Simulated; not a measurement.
# Pd2SmAl3, a composed functional: a self-consistent calculation at fixed positions

Program: an electronic-structure code (development build), plane waves with its own PAW datasets. The cell matches entry 1522065 of the Crystallography Open Database, at 1.037 times its volume per atom.

## Input

Lengths are in Å, energies in eV and positions fractional. Keys for the starting density, mixing and convergence are left out.

```yaml
crystal:
  lattice:
    - [2.739909, 4.745659, 0.0]
    - [-2.739909, 4.745659, 0.0]
    - [0.0, 0.0, 4.251472]
  atoms:
    - { symbol: Pd, position: [0.3333, 0.3334, 0.0], spin: 1.0 }
    - { symbol: Pd, position: [0.6666, 0.6667, 0.0], spin: 1.0 }
    - { symbol: Sm, position: [0.0, 0.0, 0.0], spin: 5.0 }
    - { symbol: Al, position: [0.5, 0.5, 0.5], spin: 0.0 }
    - { symbol: Al, position: [0.5, 0.0, 0.5], spin: 0.0 }
    - { symbol: Al, position: [0.0, 0.5, 0.5], spin: 0.0 }
kpoints:
  mp_grid: { grid: [4, 4, 4], shift: [0, 0, 0] }
magnetization:
  spin_polarized: true
scf:
  occupations: { method: fermi_dirac, width: 0.1273 }
hamiltonian:
  pseudopotentials: { kind: paw }
  xc:
    exchange: pbe
    correlation: pbe
    exx: { coeff: 0.494, omega: 0.204 }
basis:
  ecutwfc: 420
```

## Result

- Free energy: -23825.3005 eV per cell, -3970.8834 eV per atom (its zero depends on the PAW datasets)
- Energy extrapolated to zero smearing: -23825.2346 eV per cell
- Valence electrons: 61
- k-points at the start of the run: 21
- Spin: collinear
- Total spin moment of the cell: about 5.6 μB

Electrons near each atom are the smooth valence density's integral over a sphere (radii in Å: Pd 1.40, Sm 1.40, Al 1.40). The spheres may overlap, only waves up to 11 Å⁻¹ are summed, and the values aren't ionic charges. The spin moments are the program's own, from other spheres that don't overlap.

| Atom | Electrons | Spin moment, μB |
|---|---|---|
| Pd 1 | 17.53 | 0.02 |
| Pd 2 | 17.53 | 0.02 |
| Sm 3 | 13.43 | 5.14 |
| Al 4 | 2.19 | 0.02 |
| Al 5 | 2.19 | 0.02 |
| Al 6 | 2.19 | 0.02 |

Long-wave Fourier components of the smooth valence density, as its integral over the cell times exp(-iG·r), in electrons:

| h k l | d, Å | Re | Im |
|---|---|---|---|
| 0 1 0 | 4.746 | -4.73 | 0.00 |
| 1 0 0 | 4.746 | -4.73 | 0.00 |
| 1 1 0 | 4.746 | -4.72 | 0.00 |
| 0 0 1 | 4.252 | 36.1 | 0.00 |
| 0 1 1 | 3.167 | -2.68 | 0.00 |
| 0 1 -1 | 3.167 | -2.68 | 0.00 |
| 1 0 1 | 3.167 | -2.68 | 0.00 |
| 1 0 -1 | 3.167 | -2.68 | 0.00 |
| 1 1 1 | 3.167 | -2.67 | 0.00 |
| 1 1 -1 | 3.167 | -2.67 | 0.00 |
| 1 -1 0 | 2.740 | 29.0 | 0.01 |
| 1 2 0 | 2.740 | 29.0 | -0.01 |
| 2 1 0 | 2.740 | 29.0 | 0.01 |
| 0 2 0 | 2.373 | -2.71 | 0.01 |

This state isn't known to be the ground state. An open f shell has many self-consistent states, and a run often ends in a higher one.
